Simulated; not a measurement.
# Mn2W2O8, r2SCAN: a self-consistent calculation at fixed positions

Program: an electronic-structure code (development build), plane waves with its own PAW datasets. The cell is disordered. It was generated, and needn't be a real material.

## Input

Lengths are in Å, energies in eV and positions fractional. Keys for the starting density, mixing and convergence are left out.

```yaml
crystal:
  lattice:
    - [4.421027, 0.564637, 0.149202]
    - [0.346547, 5.442785, 0.016966]
    - [0.152035, 0.979529, 6.349741]
  atoms:
    - { symbol: Mn, position: [0.599627, 0.412215, 0.067052] }
    - { symbol: Mn, position: [0.404045, 0.036842, 0.874964] }
    - { symbol: W, position: [0.365587, 0.575843, 0.485226] }
    - { symbol: W, position: [0.848312, 0.055779, 0.506827] }
    - { symbol: O, position: [0.164954, 0.720402, 0.100151] }
    - { symbol: O, position: [0.010328, 0.080442, 0.128678] }
    - { symbol: O, position: [0.931784, 0.908796, 0.88869] }
    - { symbol: O, position: [0.100797, 0.454557, 0.964981] }
    - { symbol: O, position: [0.905086, 0.495048, 0.717192] }
    - { symbol: O, position: [0.161269, 0.315943, 0.259315] }
    - { symbol: O, position: [0.420459, 0.005323, 0.295274] }
    - { symbol: O, position: [0.759273, 0.845343, 0.156432] }
kpoints:
  mp_grid: { grid: [4, 4, 3], shift: [0.0, 0.0, 0.0] }
magnetization:
  spin_polarized: false
scf:
  occupations: { method: fermi_dirac }
  lower_state_search: "off"
hamiltonian:
  pseudopotentials: { kind: paw }
  xc: r2scan
basis:
  ecutwfc: 500
```

## Result

- Free energy: -33108.9742 eV per cell, -2759.0812 eV per atom (its zero depends on the PAW datasets)
- Energy extrapolated to zero smearing: -33108.6965 eV per cell
- Valence electrons: 106
- k-points at the start of the run: 26
- Spin: not polarised

Electrons near each atom are the smooth valence density's integral over a sphere (radii in Å: Mn 1.40, W 1.40, O 0.95). The spheres may overlap, only waves up to 11 Å⁻¹ are summed, and the values aren't ionic charges.

| Atom | Electrons |
|---|---|
| Mn 1 | 13.89 |
| Mn 2 | 13.86 |
| W 3 | 11.65 |
| W 4 | 11.66 |
| O 5 | 5.41 |
| O 6 | 5.43 |
| O 7 | 5.44 |
| O 8 | 5.37 |
| O 9 | 5.36 |
| O 10 | 5.44 |
| O 11 | 5.41 |
| O 12 | 5.38 |

Long-wave Fourier components of the smooth valence density, as the integral over the cell of the density times exp(-iG·r), in electrons:

| h k l | d, Å | Re | Im |
|---|---|---|---|
| 0 0 1 | 6.340 | 16.6 | -9.07 |
| 0 1 0 | 5.298 | 6.05 | -5.31 |
| 0 1 1 | 4.392 | -0.98 | -0.43 |
| 1 0 0 | 4.374 | -1.59 | -3.48 |
| 0 1 -1 | 3.803 | 2.07 | -5.48 |
| 1 1 0 | 3.718 | 5.08 | 6.78 |
| 1 0 1 | 3.683 | -3.57 | 1.03 |
| 1 0 -1 | 3.523 | 0.42 | -2.76 |
| 1 1 1 | 3.427 | -6.25 | -11.8 |
| 0 0 2 | 3.170 | 13.8 | -1.85 |
| 1 -1 0 | 3.109 | 0.78 | 1.10 |
| 1 1 -1 | 3.025 | -8.71 | 5.44 |
| 0 1 2 | 2.913 | -6.23 | 15.6 |
| 1 -1 -1 | 2.850 | -8.18 | -11.4 |

This state isn't known to be the ground state. Spin polarisation was switched off, and a magnetic state may lie much lower.
